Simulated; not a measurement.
# TeSc, r2SCAN: a self-consistent calculation at fixed positions

Program: an electronic-structure code (development build), plane waves with its own PAW datasets. The cell is a known structure type with other elements put in, at an estimated volume, with no exact symmetry. It was generated, and needn't be a real material.

## Input

Lengths are in Å, energies in eV and positions fractional. Keys for the starting density, mixing and convergence are left out.

```yaml
crystal:
  lattice:
    - [-0.03406957, 2.75926424, 2.78097904]
    - [2.80990771, 0.02250107, 2.7244084]
    - [2.81067915, 2.70346504, 0.02172964]
  atoms:
    - { symbol: Te, position: [0.467368, 0.509966, 0.534279] }
    - { symbol: Sc, position: [0.979377, 0.110624, 0.972054] }
kpoints:
  mp_grid: { grid: [6, 6, 6], shift: [0.5, 0.0, 0.0] }
magnetization:
  spin_polarized: false
scf:
  occupations: { method: fermi_dirac }
  lower_state_search: "off"
hamiltonian:
  pseudopotentials: { kind: paw }
  xc: r2scan
basis:
  ecutwfc: 500
```

## Result

- Free energy: -9136.8176 eV per cell, -4568.4088 eV per atom (its zero depends on the PAW datasets)
- Energy extrapolated to zero smearing: -9136.7985 eV per cell
- Valence electrons: 27
- k-points at the start of the run: 108
- Spin: not polarised

Electrons near each atom are the smooth valence density's integral over a sphere (radii in Å: Te 1.40, Sc 1.40). The spheres may overlap, only waves up to 11 Å⁻¹ are summed, and the values aren't ionic charges.

| Atom | Electrons |
|---|---|
| Te 1 | 14.57 |
| Sc 2 | 9.92 |

Long-wave Fourier components of the smooth valence density, as the integral over the cell of the density times exp(-iG·r), in electrons:

| h k l | d, Å | Re | Im |
|---|---|---|---|
| 1 0 0 | 3.246 | -3.17 | -1.19 |
| 1 1 1 | 3.194 | -3.75 | -1.85 |
| 0 0 1 | 3.158 | -3.12 | 3.30 |
| 0 1 0 | 3.157 | -4.78 | -3.69 |
| 0 1 1 | 2.827 | 13.8 | -5.46 |
| 1 1 0 | 2.741 | 13.5 | -1.93 |
| 1 0 1 | 2.719 | 14.1 | 1.67 |
| 1 0 -1 | 1.980 | 9.38 | 2.23 |
| 1 -1 0 | 1.971 | 8.39 | 4.50 |
| 2 1 1 | 1.958 | 9.53 | -0.24 |
| 1 2 1 | 1.956 | 7.60 | -4.28 |
| 1 1 2 | 1.948 | 9.38 | -2.48 |
| 0 1 -1 | 1.903 | 7.95 | -2.04 |
| 1 -1 -1 | 1.710 | -1.60 | -0.27 |

This state isn't known to be the ground state.
